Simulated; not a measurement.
# Cd2V6N2, PBE: a self-consistent calculation at fixed positions

Program: an electronic-structure code (development build), plane waves with its own PAW datasets. The cell is a known structure type with other elements put in, at an estimated volume. It was generated, and needn't be a real material.

## Input

Lengths are in Å, energies in eV and positions fractional. Keys for the starting density, mixing and convergence are left out.

```yaml
crystal:
  lattice:
    - [3.979243, 0.0, 3.979243]
    - [0.0, 3.979243, 0.0]
    - [3.979243, 0.0, -3.979243]
  atoms:
    - { symbol: Cd, position: [0.0, 0.0, 0.0] }
    - { symbol: Cd, position: [0.5, 0.0, 0.5] }
    - { symbol: V, position: [0.25, 0.5, 0.75] }
    - { symbol: V, position: [0.75, 0.5, 0.25] }
    - { symbol: V, position: [0.0, 0.0, 0.5] }
    - { symbol: V, position: [0.5, 0.0, 0.0] }
    - { symbol: V, position: [0.25, 0.5, 0.25] }
    - { symbol: V, position: [0.75, 0.5, 0.75] }
    - { symbol: "N", position: [0.0, 0.5, 0.5] }
    - { symbol: "N", position: [0.5, 0.5, 0.0] }
kpoints:
  mp_grid: { grid: [3, 5, 3], shift: [0.0, 0.5, 0.0] }
magnetization:
  spin_polarized: true
  magnetic_field: 3.06
scf:
  occupations: { method: fermi_dirac }
hamiltonian:
  pseudopotentials: { kind: paw }
  xc: pbe
basis:
  ecutwfc: 420
```

## Result

- Free energy: -34755.2354 eV per cell, -3475.5235 eV per atom (its zero depends on the PAW datasets)
- Energy extrapolated to zero smearing: -34755.0319 eV per cell
- Valence electrons: 128
- k-points at the start of the run: 9
- Spin: collinear, with every site's spin moment under 0.01 μB

Electrons near each atom are the smooth valence density's integral over a sphere (radii in Å: Cd 1.40, V 1.40, N 1.02). The spheres may overlap, only waves up to 11 Å⁻¹ are summed, and the values aren't ionic charges.

| Atom | Electrons |
|---|---|
| Cd 1 | 19.16 |
| Cd 2 | 19.16 |
| V 3 | 12.65 |
| V 4 | 12.65 |
| V 5 | 12.65 |
| V 6 | 12.65 |
| V 7 | 12.65 |
| V 8 | 12.65 |
| N 9 | 5.20 |
| N 10 | 5.20 |

Long-wave Fourier components of the smooth valence density, as its integral over the cell times exp(-iG·r), in electrons:

| h k l | d, Å | Re | Im |
|---|---|---|---|
| 0 1 0 | 3.979 | 3.76 | 0.00 |
| 1 0 -1 | 3.979 | 3.75 | 0.00 |
| 1 0 1 | 3.979 | 3.75 | 0.00 |
| 0 0 2 | 2.814 | 16.1 | 0.00 |
| 1 1 -1 | 2.814 | 16.1 | 0.00 |
| 1 -1 -1 | 2.814 | 16.1 | 0.00 |
| 1 1 1 | 2.814 | 16.1 | 0.00 |
| 1 -1 1 | 2.814 | 16.1 | 0.00 |
| 2 0 0 | 2.814 | 16.1 | 0.00 |
| 0 1 2 | 2.297 | 55.9 | 0.00 |
| 0 1 -2 | 2.297 | 55.9 | 0.00 |
| 2 1 0 | 2.297 | 55.9 | 0.00 |
| 2 -1 0 | 2.297 | 55.9 | 0.00 |
| 0 2 0 | 1.990 | 56.4 | 0.00 |

This state isn't known to be the ground state.
